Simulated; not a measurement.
# PrZn, HSE06: a self-consistent calculation at fixed positions

Program: an electronic-structure code (development build), plane waves with its own PAW datasets. The cell matches entry 1537619 of the Crystallography Open Database, at 0.971 times its volume per atom.

## Input

Lengths are in Å, energies in eV and positions fractional. Keys for the starting density, mixing and convergence are left out.

```yaml
crystal:
  lattice:
    - [3.65617506, 0.0, 0.0]
    - [0.0, 3.65617506, 0.0]
    - [0.0, 0.0, 3.65617506]
  atoms:
    - { symbol: Pr, position: [0.0, 0.0, 0.0], spin: 2.0 }
    - { symbol: Zn, position: [0.5, 0.5, 0.5] }
kpoints:
  mp_grid: { grid: [3, 3, 3], shift: [0, 0, 0] }
magnetization:
  spin_polarized: true
scf:
  occupations: { method: fermi_dirac }
hamiltonian:
  pseudopotentials: { kind: paw }
  xc: hse06
basis:
  ecutwfc: 420
```

## Result

The hybrid ran on the mesh above. Its free energy and density were then corrected to a 5×5×5 mesh, by adding the change that a PBE run showed between the two meshes.

- Free energy: -10257.3473 eV per cell, -5128.6736 eV per atom (its zero depends on the PAW datasets)
- Valence electrons: 25
- Spin: collinear
- Total spin moment of the cell: about 2.6 μB

Electrons near each atom are the smooth valence density's integral over a sphere (radii in Å: Pr 1.40, Zn 1.40). The spheres may overlap, only waves up to 11 Å⁻¹ are summed, and the values aren't ionic charges. The spin moments are the program's own, from other spheres that don't overlap.

| Atom | Electrons | Spin moment, μB |
|---|---|---|
| Pr 1 | 10.50 | 2.18 |
| Zn 2 | 11.15 | 0.01 |

Long-wave Fourier components of the smooth valence density, as its integral over the cell times exp(-iG·r), in electrons:

| h k l | d, Å | Re | Im |
|---|---|---|---|
| 0 0 1 | 3.656 | -2.28 | 0.00 |
| 0 1 0 | 3.656 | -2.28 | 0.00 |
| 1 0 0 | 3.656 | -2.28 | 0.00 |
| 0 1 1 | 2.585 | 12.1 | 0.00 |
| 0 1 -1 | 2.585 | 12.1 | 0.00 |
| 1 0 1 | 2.585 | 12.1 | 0.00 |
| 1 0 -1 | 2.585 | 12.1 | 0.00 |
| 1 1 0 | 2.585 | 12.1 | 0.00 |
| 1 -1 0 | 2.585 | 12.1 | 0.00 |
| 1 1 1 | 2.111 | -3.76 | 0.00 |
| 1 1 -1 | 2.111 | -3.76 | 0.00 |
| 1 -1 1 | 2.111 | -3.77 | 0.00 |
| 1 -1 -1 | 2.111 | -3.77 | 0.00 |
| 0 0 2 | 1.828 | 7.81 | 0.00 |

This state isn't known to be the ground state. A hybrid can settle in a wrong state on a partly filled d or f shell, so these values are doubtful.
